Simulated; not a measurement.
# WO4In2S, PBE: a self-consistent calculation at fixed positions

Program: an electronic-structure code (development build), plane waves with its own PAW datasets. The cell is a crystal's, with a point defect. It was generated, and needn't be a real material.

## Input

Lengths are in Å, energies in eV and positions fractional. Keys for the starting density, mixing and convergence are left out.

```yaml
crystal:
  lattice:
    - [-0.00041, 4.370891, -0.000216]
    - [4.370519, -0.00041, 4.7e-05]
    - [2.184982, 2.18557, -6.67131]
  atoms:
    - { symbol: W, position: [0.990318, 0.991287, 0.006475] }
    - { symbol: O, position: [0.498386, 0.035292, 0.980013] }
    - { symbol: O, position: [0.98125, 0.469009, 0.007948] }
    - { symbol: In, position: [0.34727, 0.396209, 0.29195] }
    - { symbol: In, position: [0.643181, 0.649628, 0.690806] }
    - { symbol: O, position: [0.73512, 0.27318, 0.504843] }
    - { symbol: O, position: [0.219204, 0.730066, 0.516975] }
    - { symbol: S, position: [0.204265, 0.427347, 0.629732] }
kpoints:
  mp_grid: { grid: [4, 4, 3], shift: [0.5, 0.5, 0.0] }
magnetization:
  spin_polarized: false
scf:
  occupations: { method: fermi_dirac }
  lower_state_search: "off"
hamiltonian:
  pseudopotentials: { kind: paw }
  xc: pbe
total_charge: 1
basis:
  ecutwfc: 420
```

## Result

- Free energy: -24750.3116 eV per cell, -3093.7890 eV per atom (its zero depends on the PAW datasets)
- Energy extrapolated to zero smearing: -24750.2042 eV per cell
- Valence electrons: 69
- k-points at the start of the run: 24
- Spin: not polarised

Electrons near each atom are the smooth valence density's integral over a sphere (radii in Å: W 1.40, O 0.95, In 1.40, S 1.32). The spheres may overlap, only waves up to 11 Å⁻¹ are summed, and the values aren't ionic charges.

| Atom | Electrons |
|---|---|
| W 1 | 11.86 |
| O 2 | 5.48 |
| O 3 | 5.50 |
| In 4 | 11.19 |
| In 5 | 11.31 |
| O 6 | 5.39 |
| O 7 | 6.16 |
| S 8 | 7.40 |

Long-wave Fourier components of the smooth valence density, as its integral over the cell times exp(-iG·r), in electrons:

| h k l | d, Å | Re | Im |
|---|---|---|---|
| 0 0 1 | 6.671 | 1.42 | 3.96 |
| 1 0 1 | 4.154 | 0.57 | 2.00 |
| 1 0 0 | 4.154 | -0.24 | -2.65 |
| 0 1 0 | 4.153 | -8.24 | -1.66 |
| 0 1 1 | 4.153 | 5.44 | -1.52 |
| 0 0 2 | 3.336 | 13.1 | -5.48 |
| 1 0 2 | 3.118 | 19.4 | 0.29 |
| 0 1 -1 | 3.117 | 23.0 | -1.98 |
| 1 0 -1 | 3.117 | 18.8 | 2.73 |
| 0 1 2 | 3.117 | 21.2 | 1.41 |
| 1 -1 0 | 3.091 | 5.19 | 3.26 |
| 1 1 1 | 3.090 | 4.63 | -4.27 |
| 1 -1 1 | 2.805 | 2.40 | -2.09 |
| 1 -1 -1 | 2.804 | 1.67 | -0.72 |

This state isn't known to be the ground state.
